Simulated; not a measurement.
# N2Mo2I2, r2SCAN with spin-orbit coupling: a self-consistent calculation at fixed positions

Program: an electronic-structure code (development build), plane waves with its own PAW datasets. The cell is a known structure type with other elements put in, at an estimated volume. It was generated, and needn't be a real material.

## Input

Lengths are in Å, energies in eV and positions fractional. Keys for the starting density, mixing and convergence are left out.

```yaml
crystal:
  lattice:
    - [3.953803, 0.0, 0.0]
    - [0.0, 3.526419, 0.0]
    - [0.0, 0.0, 8.984092]
  atoms:
    - { symbol: "N", position: [0.0, 0.0, 0.97] }
    - { symbol: "N", position: [0.5, 0.5, 0.03] }
    - { symbol: Mo, position: [0.0, 0.5, 0.08], spin: 2, spin_axis: [0.0, 0.0, 1.0] }
    - { symbol: Mo, position: [0.5, 0.0, 0.92], spin: 2, spin_axis: [0.0, 0.0, 1.0] }
    - { symbol: I, position: [0.0, 0.0, 0.315] }
    - { symbol: I, position: [0.5, 0.5, 0.685] }
kpoints:
  mp_grid: { grid: [5, 5, 2], shift: [0.5, 0.0, 0.5] }
magnetization:
  noncollinear: true
  spin_orbit: true
scf:
  occupations: { method: fermi_dirac }
hamiltonian:
  pseudopotentials: { kind: paw_fr }
  xc: r2scan
basis:
  ecutwfc: 500
```

## Result

- Free energy: -25726.1543 eV per cell, -4287.6924 eV per atom (its zero depends on the PAW datasets)
- Energy extrapolated to zero smearing: -25726.0904 eV per cell
- Valence electrons: 72
- k-points at the start of the run: 9
- Spin: spinor wavefunctions
- Total spin moment of the cell: about (0.0, 0.0, 3.3) μB

Electrons near each atom are the smooth valence density's integral over a sphere (radii in Å: N 1.02, Mo 1.40, I 1.40). The spheres may overlap, only waves up to 11 Å⁻¹ are summed, and the values aren't ionic charges. The spin moments are the program's own, under a smooth weight round each atom that overlaps its neighbours', so an atom can show some of a neighbour's spin and they needn't add up to the total.

| Atom | Electrons | Spin moment (x, y, z), μB |
|---|---|---|
| N 1 | 5.17 | 0.00, 0.00, 0.29 |
| N 2 | 5.17 | 0.00, 0.00, 0.29 |
| Mo 3 | 13.16 | 0.00, 0.00, 1.16 |
| Mo 4 | 13.16 | 0.00, 0.00, 1.16 |
| I 5 | 15.19 | 0.00, 0.00, 0.03 |
| I 6 | 15.19 | 0.00, 0.00, 0.03 |

Long-wave Fourier components of the smooth valence density, as its integral over the cell times exp(-iG·r), in electrons:

| h k l | d, Å | Re | Im |
|---|---|---|---|
| 0 0 1 | 8.984 | 19.4 | 0.00 |
| 0 0 2 | 4.492 | 0.89 | 0.00 |
| 1 0 1 | 3.619 | 0.00 | -28.6 |
| 1 0 -1 | 3.619 | 0.00 | 28.6 |
| 0 1 1 | 3.283 | 0.00 | -10.6 |
| 0 1 -1 | 3.283 | 0.00 | 10.6 |
| 0 0 3 | 2.995 | 25.8 | 0.00 |
| 1 0 2 | 2.968 | 0.00 | 4.27 |
| 1 0 -2 | 2.968 | 0.00 | -4.27 |
| 0 1 2 | 2.774 | 0.00 | 28.0 |
| 0 1 -2 | 2.774 | 0.00 | -28.0 |
| 1 1 0 | 2.632 | 10.8 | 0.00 |
| 1 -1 0 | 2.632 | 10.8 | 0.00 |
| 1 1 1 | 2.526 | -12.1 | 0.00 |

This state isn't known to be the ground state.
